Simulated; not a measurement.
# S6P2Tl2, PBE with spin-orbit coupling: a self-consistent calculation at fixed positions

Program: an electronic-structure code (development build), plane waves with its own PAW datasets. The cell is strained, with displaced atoms. It was generated, and needn't be a real material.

## Input

Lengths are in Å, energies in eV and positions fractional. Keys for the starting density, mixing and convergence are left out.

```yaml
crystal:
  lattice:
    - [-0.044168, 6.769463, -0.072545]
    - [3.885975, -3.457615, 4.486825]
    - [3.76976, 3.406782, -4.423462]
  atoms:
    - { symbol: S, position: [0.481648, 0.339025, 0.317833] }
    - { symbol: S, position: [0.494215, 0.683086, 0.704384] }
    - { symbol: P, position: [0.348303, 0.343698, 0.671842] }
    - { symbol: P, position: [0.658386, 0.676171, 0.350707] }
    - { symbol: Tl, position: [0.989564, 0.746051, 0.763011] }
    - { symbol: Tl, position: [0.021678, 0.262837, 0.234041] }
    - { symbol: S, position: [0.483626, 0.243843, 0.768717] }
    - { symbol: S, position: [0.019762, 0.254163, 0.76028] }
    - { symbol: S, position: [0.505014, 0.780578, 0.268745] }
    - { symbol: S, position: [0.018765, 0.779523, 0.202697] }
kpoints:
  mp_grid: { grid: [4, 3, 3], shift: [0.0, 0.0, 0.0] }
magnetization:
  noncollinear: true
  spin_orbit: true
scf:
  occupations: { method: fermi_dirac, width: 0.1426 }
hamiltonian:
  pseudopotentials: { kind: paw_fr }
  xc: pbe
basis:
  ecutwfc: 420
```

## Result

- Free energy: -29883.9564 eV per cell, -2988.3956 eV per atom (its zero depends on the PAW datasets)
- Energy extrapolated to zero smearing: -29883.9558 eV per cell
- Valence electrons: 72
- k-points at the start of the run: 19
- Spin: spinor wavefunctions, with every site's spin moment under 0.01 μB

Electrons near each atom are the smooth valence density's integral over a sphere (radii in Å: S 1.32, P 1.39, Tl 1.40). The spheres may overlap, only waves up to 11 Å⁻¹ are summed, and the values aren't ionic charges.

| Atom | Electrons |
|---|---|
| S 1 | 5.77 |
| S 2 | 5.77 |
| P 3 | 6.68 |
| P 4 | 6.28 |
| Tl 5 | 11.16 |
| Tl 6 | 11.16 |
| S 7 | 5.68 |
| S 8 | 5.76 |
| S 9 | 5.60 |
| S 10 | 5.54 |

Long-wave Fourier components of the smooth valence density, as the integral over the cell of the density times exp(-iG·r), in electrons:

| h k l | d, Å | Re | Im |
|---|---|---|---|
| 0 1 0 | 5.832 | -7.48 | 0.42 |
| 0 0 1 | 5.739 | -3.59 | 0.70 |
| 1 -1 1 | 5.429 | 8.69 | -1.47 |
| 1 0 0 | 5.318 | 7.44 | -2.79 |
| 1 -1 0 | 5.103 | 12.6 | 0.93 |
| 1 0 1 | 5.038 | 11.6 | -0.57 |
| 0 1 -1 | 4.418 | 7.95 | 0.71 |
| 0 1 1 | 3.827 | -2.42 | -1.03 |
| 1 -2 1 | 3.385 | -1.01 | 0.03 |
| 2 -1 1 | 3.384 | 12.9 | 0.12 |
| 1 -1 2 | 3.330 | -1.34 | -0.37 |
| 1 1 0 | 3.313 | -2.18 | 0.30 |
| 1 0 -1 | 3.296 | 4.08 | -0.08 |
| 1 -2 0 | 3.158 | -13.4 | 0.70 |

This state isn't known to be the ground state.
